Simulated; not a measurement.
# Ca4I4, r2SCAN: a self-consistent calculation at fixed positions

Program: an electronic-structure code (development build), plane waves with its own PAW datasets. The system is an isolated atom, molecule or cluster in a periodic box.

## Input

Lengths are in Å, energies in eV and positions fractional. Keys for the starting density, mixing and convergence are left out.

```yaml
crystal:
  lattice:
    - [16.359086, 0.0, 0.0]
    - [0.0, 14.526992, 0.0]
    - [0.0, 0.0, 14.547132]
  atoms:
    - { symbol: Ca, position: [0.496996397, 0.563325783, 0.575647254] }
    - { symbol: I, position: [0.523085957, 0.35881949, 0.556967383] }
    - { symbol: I, position: [0.420353031, 0.609471193, 0.394156658] }
    - { symbol: I, position: [0.666447601, 0.636598225, 0.550316909] }
    - { symbol: Ca, position: [0.482123934, 0.417681438, 0.364686267] }
    - { symbol: I, position: [0.318634402, 0.512874438, 0.641677296] }
    - { symbol: Ca, position: [0.681365598, 0.437661876, 0.487322102] }
    - { symbol: Ca, position: [0.5986872, 0.64118051, 0.358322704] }
kpoints:
  mp_grid: { grid: [1, 1, 1], shift: [0.0, 0.0, 0.0] }
magnetization:
  spin_polarized: false
scf:
  occupations: { method: gaussian, width: 0.1261 }
  lower_state_search: "off"
hamiltonian:
  pseudopotentials: { kind: paw }
  xc: r2scan
basis:
  ecutwfc: 500
```

## Result

- Free energy: -37403.1527 eV per cell, -4675.3941 eV per atom (its zero depends on the PAW datasets)
- Energy extrapolated to zero smearing: -37403.0883 eV per cell
- Valence electrons: 108
- k-points at the start of the run: 1
- Spin: not polarised

Electrons near each atom are the smooth valence density's integral over a sphere (radii in Å: Ca 1.40, I 1.40). The spheres may overlap, only waves up to 11 Å⁻¹ are summed, and the values aren't ionic charges.

| Atom | Electrons |
|---|---|
| Ca 1 | 8.43 |
| I 2 | 15.17 |
| I 3 | 15.18 |
| I 4 | 15.18 |
| Ca 5 | 8.39 |
| I 6 | 15.09 |
| Ca 7 | 8.38 |
| Ca 8 | 8.38 |

Long-wave Fourier components of the smooth valence density, as its integral over the cell times exp(-iG·r), in electrons:

| h k l | d, Å | Re | Im |
|---|---|---|---|
| 1 0 0 | 16.359 | -77.5 | 6.52 |
| 0 0 1 | 14.547 | -85.2 | 2.82 |
| 0 1 0 | 14.527 | -83.0 | 14.3 |
| 1 0 1 | 10.871 | 67.5 | -6.74 |
| 1 0 -1 | 10.871 | 55.3 | -15.1 |
| 1 1 0 | 10.862 | 54.4 | -6.50 |
| 1 -1 0 | 10.862 | 62.4 | 6.71 |
| 0 1 1 | 10.279 | 71.0 | -14.4 |
| 0 1 -1 | 10.279 | 58.6 | -5.63 |
| 1 1 1 | 8.704 | -56.6 | 4.91 |
| 1 1 -1 | 8.704 | -28.3 | 12.7 |
| 1 -1 1 | 8.704 | -49.6 | 0.28 |
| 1 -1 -1 | 8.704 | -48.9 | 1.85 |
| 2 0 0 | 8.180 | 19.8 | -5.94 |

This state isn't known to be the ground state.
